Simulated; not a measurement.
# TbO2, r2SCAN: a self-consistent calculation at fixed positions

Program: an electronic-structure code (development build), plane waves with its own PAW datasets. The cell is a known structure type with other elements put in, at an estimated volume. It was generated, and needn't be a real material.

## Input

Lengths are in Å, energies in eV and positions fractional. Keys for the starting density, mixing and convergence are left out.

```yaml
crystal:
  lattice:
    - [0.0, 2.5528086, 2.5528086]
    - [2.5528086, 0.0, 2.5528086]
    - [2.5528086, 2.5528086, 0.0]
  atoms:
    - { symbol: Tb, position: [0.0, 0.0, 0.0], spin: 7.0 }
    - { symbol: O, position: [0.25, 0.25, 0.25] }
    - { symbol: O, position: [0.75, 0.75, 0.75] }
kpoints:
  mp_grid: { grid: [6, 6, 6], shift: [0.0, 0.0, 0.0] }
magnetization:
  spin_polarized: true
scf:
  occupations: { method: fermi_dirac }
hamiltonian:
  pseudopotentials: { kind: paw }
  xc: r2scan
basis:
  ecutwfc: 500
```

## Result

- Free energy: -11098.8180 eV per cell, -3699.6060 eV per atom (its zero depends on the PAW datasets)
- Energy extrapolated to zero smearing: -11098.8167 eV per cell
- Valence electrons: 31
- k-points at the start of the run: 16
- Spin: collinear
- Total spin moment of the cell: about 7.0 μB

Electrons near each atom are the smooth valence density's integral over a sphere (radii in Å: Tb 1.40, O 0.95). The spheres may overlap, only waves up to 11 Å⁻¹ are summed, and the values aren't ionic charges. The spin moments are the program's own, from other spheres that don't overlap.

| Atom | Electrons | Spin moment, μB |
|---|---|---|
| Tb 1 | 17.05 | 6.43 |
| O 2 | 5.82 | 0.25 |
| O 3 | 5.82 | 0.25 |

Long-wave Fourier components of the smooth valence density, as its integral over the cell times exp(-iG·r), in electrons:

| h k l | d, Å | Re | Im |
|---|---|---|---|
| 0 0 1 | 2.948 | 11.2 | 0.00 |
| 0 1 0 | 2.948 | 11.2 | 0.00 |
| 1 0 0 | 2.948 | 11.2 | 0.00 |
| 1 1 1 | 2.948 | 11.2 | 0.00 |
| 0 1 1 | 2.553 | 1.76 | 0.00 |
| 1 0 1 | 2.553 | 1.76 | 0.00 |
| 1 1 0 | 2.553 | 1.76 | 0.00 |
| 1 2 1 | 1.805 | 11.6 | 0.00 |
| 2 1 1 | 1.805 | 11.6 | 0.00 |
| 0 1 -1 | 1.805 | 11.6 | 0.00 |
| 1 0 -1 | 1.805 | 11.6 | 0.00 |
| 1 1 2 | 1.805 | 11.6 | 0.00 |
| 1 -1 0 | 1.805 | 11.6 | 0.00 |
| 0 1 2 | 1.539 | 4.72 | 0.00 |

This state isn't known to be the ground state. An open f shell has many self-consistent states, and a run often ends in a higher one.
